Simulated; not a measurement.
# In2Sm2Ag4, PBE: a self-consistent calculation at fixed positions

Program: an electronic-structure code (development build), plane waves with its own PAW datasets. The cell is strained, with displaced atoms. It was generated, and needn't be a real material.

## Input

Lengths are in Å, energies in eV and positions fractional. Keys for the starting density, mixing and convergence are left out.

```yaml
crystal:
  lattice:
    - [-3.448916, -0.02824, 3.495626]
    - [3.438378, -0.003524, 3.485089]
    - [0.024716, 6.931545, -0.031765]
  atoms:
    - { symbol: In, position: [0.989437, 0.012312, 0.99618] }
    - { symbol: In, position: [0.51291, 0.498282, 0.50132] }
    - { symbol: Sm, position: [0.023485, 0.021233, 0.500768], spin: 5.0 }
    - { symbol: Sm, position: [0.54984, 0.511915, 0.009509], spin: -5.0 }
    - { symbol: Ag, position: [0.013345, 0.497356, 0.239752] }
    - { symbol: Ag, position: [0.50666, 0.043984, 0.749353] }
    - { symbol: Ag, position: [0.003178, 0.505355, 0.747491] }
    - { symbol: Ag, position: [0.501097, 0.024118, 0.237185] }
kpoints:
  mp_grid: { grid: [4, 4, 3], shift: [0.5, 0.0, 0.0] }
magnetization:
  spin_polarized: true
scf:
  occupations: { method: gaussian, width: 0.0738 }
hamiltonian:
  pseudopotentials: { kind: paw }
  xc: pbe
basis:
  ecutwfc: 420
```

## Result

- Free energy: -58048.4768 eV per cell, -7256.0596 eV per atom (its zero depends on the PAW datasets)
- Energy extrapolated to zero smearing: -58048.4390 eV per cell
- Valence electrons: 134
- k-points at the start of the run: 24
- Spin: collinear
- Total spin moment of the cell: about 0.1 μB

Electrons near each atom are the smooth valence density's integral over a sphere (radii in Å: In 1.40, Sm 1.40, Ag 1.40). The spheres may overlap, only waves up to 11 Å⁻¹ are summed, and the values aren't ionic charges. The spin moments are the program's own, from other spheres that don't overlap.

| Atom | Electrons | Spin moment, μB |
|---|---|---|
| In 1 | 11.53 | 0.02 |
| In 2 | 11.51 | -0.01 |
| Sm 3 | 13.83 | 5.54 |
| Sm 4 | 13.88 | -5.48 |
| Ag 5 | 18.17 | 0.00 |
| Ag 6 | 18.16 | 0.00 |
| Ag 7 | 18.16 | 0.01 |
| Ag 8 | 18.16 | 0.00 |

Long-wave Fourier components of the smooth valence density, as its integral over the cell times exp(-iG·r), in electrons:

| h k l | d, Å | Re | Im |
|---|---|---|---|
| 0 0 1 | 6.931 | 2.16 | -0.30 |
| 1 0 0 | 4.910 | 0.43 | 2.64 |
| 0 1 0 | 4.895 | -0.90 | -8.19 |
| 1 0 -1 | 4.029 | -1.80 | 3.94 |
| 0 1 -1 | 4.001 | -3.90 | 0.99 |
| 0 1 1 | 3.996 | -1.59 | 1.95 |
| 1 0 1 | 3.985 | -4.32 | 5.65 |
| 1 1 0 | 3.490 | -19.0 | 1.01 |
| 0 0 2 | 3.466 | -18.5 | -5.58 |
| 1 -1 0 | 3.444 | -18.5 | -6.06 |
| 1 1 -1 | 3.129 | 0.12 | -0.45 |
| 1 1 1 | 3.106 | -3.94 | -0.04 |
| 1 -1 -1 | 3.093 | -4.39 | -0.08 |
| 1 -1 1 | 3.075 | 0.55 | -0.36 |

This state isn't known to be the ground state. An open f shell has many self-consistent states, and a run often ends in a higher one.
